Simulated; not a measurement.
# CdSnNa2S4, revPBE: a self-consistent calculation at fixed positions

Program: an electronic-structure code (development build), plane waves with its own PAW datasets. The cell is strained, with displaced atoms. It was generated, and needn't be a real material.

## Input

Lengths are in Å, energies in eV and positions fractional. Keys for the starting density, mixing and convergence are left out.

```yaml
crystal:
  lattice:
    - [4.704923, 4.744936, -0.062029]
    - [4.848237, -4.886136, -0.058791]
    - [4.84475, -0.069101, -4.929506]
  atoms:
    - { symbol: Cd, position: [0.043473, 0.036574, 0.463577] }
    - { symbol: Sn, position: [0.229382, 0.717983, 0.976701] }
    - { symbol: Na, position: [0.778138, 0.170758, 0.98412] }
    - { symbol: Na, position: [0.552323, 0.480534, 0.467627] }
    - { symbol: S, position: [0.650577, 0.856919, 0.940418] }
    - { symbol: S, position: [0.18988, 0.368414, 0.023275] }
    - { symbol: S, position: [0.354287, 0.10095, 0.542608] }
    - { symbol: S, position: [0.874514, 0.606873, 0.48501] }
kpoints:
  mp_grid: { grid: [4, 3, 4], shift: [0.5, 0.0, 0.0] }
magnetization:
  spin_polarized: false
scf:
  occupations: { method: fermi_dirac }
  lower_state_search: "off"
hamiltonian:
  pseudopotentials: { kind: paw }
  xc: revpbe
basis:
  ecutwfc: 420
```

## Result

- Free energy: -20890.1885 eV per cell, -2611.2736 eV per atom (its zero depends on the PAW datasets)
- Energy extrapolated to zero smearing: -20890.1883 eV per cell
- Valence electrons: 76
- k-points at the start of the run: 24
- Spin: not polarised

Electrons near each atom are the smooth valence density's integral over a sphere (radii in Å: Cd 1.40, Sn 1.40, Na 1.40, S 1.32). The spheres may overlap, only waves up to 11 Å⁻¹ are summed, and the values aren't ionic charges.

| Atom | Electrons |
|---|---|
| Cd 1 | 18.78 |
| Sn 2 | 12.19 |
| Na 3 | 8.23 |
| Na 4 | 8.40 |
| S 5 | 5.25 |
| S 6 | 5.50 |
| S 7 | 5.32 |
| S 8 | 5.18 |

Long-wave Fourier components of the smooth valence density, as the integral over the cell of the density times exp(-iG·r), in electrons:

| h k l | d, Å | Re | Im |
|---|---|---|---|
| 0 1 1 | 5.669 | -10.6 | 9.66 |
| 0 1 0 | 5.572 | 10.4 | -0.23 |
| 1 0 1 | 5.559 | -8.12 | -6.25 |
| 1 0 0 | 5.459 | 11.5 | -6.42 |
| 0 0 1 | 4.868 | -5.78 | -1.23 |
| 1 -1 0 | 4.814 | 9.43 | 0.92 |
| 1 1 1 | 4.774 | -6.53 | 14.4 |
| 1 1 2 | 3.455 | 23.3 | 9.14 |
| 0 2 1 | 3.441 | -34.1 | 1.84 |
| 1 -1 1 | 3.425 | -33.3 | 14.5 |
| 1 -1 -1 | 3.421 | -30.4 | 27.1 |
| 1 1 0 | 3.364 | 21.8 | -3.28 |
| 2 0 1 | 3.341 | -36.7 | -5.43 |
| 0 1 2 | 2.956 | 3.89 | 1.75 |

This state isn't known to be the ground state.
